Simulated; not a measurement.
# SbP2O8CsF, r2SCAN: a self-consistent calculation at fixed positions

Program: an electronic-structure code (development build), plane waves with its own PAW datasets. The cell is a crystal's, with a point defect. It was generated, and needn't be a real material.

## Input

Lengths are in Å, energies in eV and positions fractional. Keys for the starting density, mixing and convergence are left out.

```yaml
crystal:
  lattice:
    - [4.757337, -0.055901, -0.055788]
    - [-2.42708, 4.311606, 0.144035]
    - [-0.106682, 0.256452, 9.484944]
  atoms:
    - { symbol: Sb, position: [0.007845, 0.007251, 0.494069] }
    - { symbol: P, position: [0.312795, 0.64726, 0.697417] }
    - { symbol: P, position: [0.668202, 0.309782, 0.318756] }
    - { symbol: O, position: [0.309231, 0.66222, 0.839748] }
    - { symbol: O, position: [0.661692, 0.311416, 0.147202] }
    - { symbol: O, position: [0.3649, 0.064735, 0.376004] }
    - { symbol: O, position: [0.952393, 0.266415, 0.382646] }
    - { symbol: O, position: [0.71341, 0.6659, 0.371766] }
    - { symbol: O, position: [0.635604, 0.923057, 0.619399] }
    - { symbol: O, position: [0.043131, 0.670752, 0.626171] }
    - { symbol: O, position: [0.307533, 0.35298, 0.621376] }
    - { symbol: Cs, position: [0.996081, 0.995486, 0.986152] }
    - { symbol: F, position: [0.312505, 0.640353, 0.43788] }
kpoints:
  mp_grid: { grid: [5, 4, 2], shift: [0.5, 0.5, 0.5] }
magnetization:
  spin_polarized: false
scf:
  occupations: { method: fermi_dirac }
  lower_state_search: "off"
hamiltonian:
  pseudopotentials: { kind: paw }
  xc: r2scan
total_charge: 1
basis:
  ecutwfc: 500
```

## Result

- Free energy: -19061.0862 eV per cell, -1466.2374 eV per atom (its zero depends on the PAW datasets)
- Energy extrapolated to zero smearing: -19060.9500 eV per cell
- Valence electrons: 88
- k-points at the start of the run: 20
- Spin: not polarised

Electrons near each atom are the smooth valence density's integral over a sphere (radii in Å: Sb 1.40, P 1.39, O 0.95, Cs 1.40, F 0.96). The spheres may overlap, only waves up to 11 Å⁻¹ are summed, and the values aren't ionic charges.

| Atom | Electrons |
|---|---|
| Sb 1 | 14.08 |
| P 2 | 10.11 |
| P 3 | 8.70 |
| O 4 | 6.04 |
| O 5 | 5.65 |
| O 6 | 6.09 |
| O 7 | 6.08 |
| O 8 | 5.70 |
| O 9 | 5.86 |
| O 10 | 5.94 |
| O 11 | 5.80 |
| Cs 12 | 6.65 |
| F 13 | 6.58 |

Long-wave Fourier components of the smooth valence density, as its integral over the cell times exp(-iG·r), in electrons:

| h k l | d, Å | Re | Im |
|---|---|---|---|
| 0 0 1 | 9.473 | -33.8 | -1.98 |
| 0 0 2 | 4.736 | 14.1 | 6.13 |
| 0 1 0 | 4.278 | 5.21 | 3.83 |
| 1 -1 0 | 4.196 | 5.00 | 6.65 |
| 1 0 0 | 4.118 | 6.26 | -6.29 |
| 0 1 1 | 3.980 | -17.8 | -5.42 |
| 1 -1 -1 | 3.904 | 4.84 | -6.16 |
| 0 1 -1 | 3.823 | 8.37 | -1.95 |
| 1 0 1 | 3.786 | 6.97 | 6.88 |
| 1 -1 1 | 3.773 | -17.6 | -6.02 |
| 1 0 -1 | 3.767 | -17.9 | 3.81 |
| 0 1 2 | 3.263 | 9.31 | 2.31 |
| 1 -1 -2 | 3.215 | 18.3 | 3.17 |
| 0 0 3 | 3.158 | 4.72 | -6.48 |

This state isn't known to be the ground state.
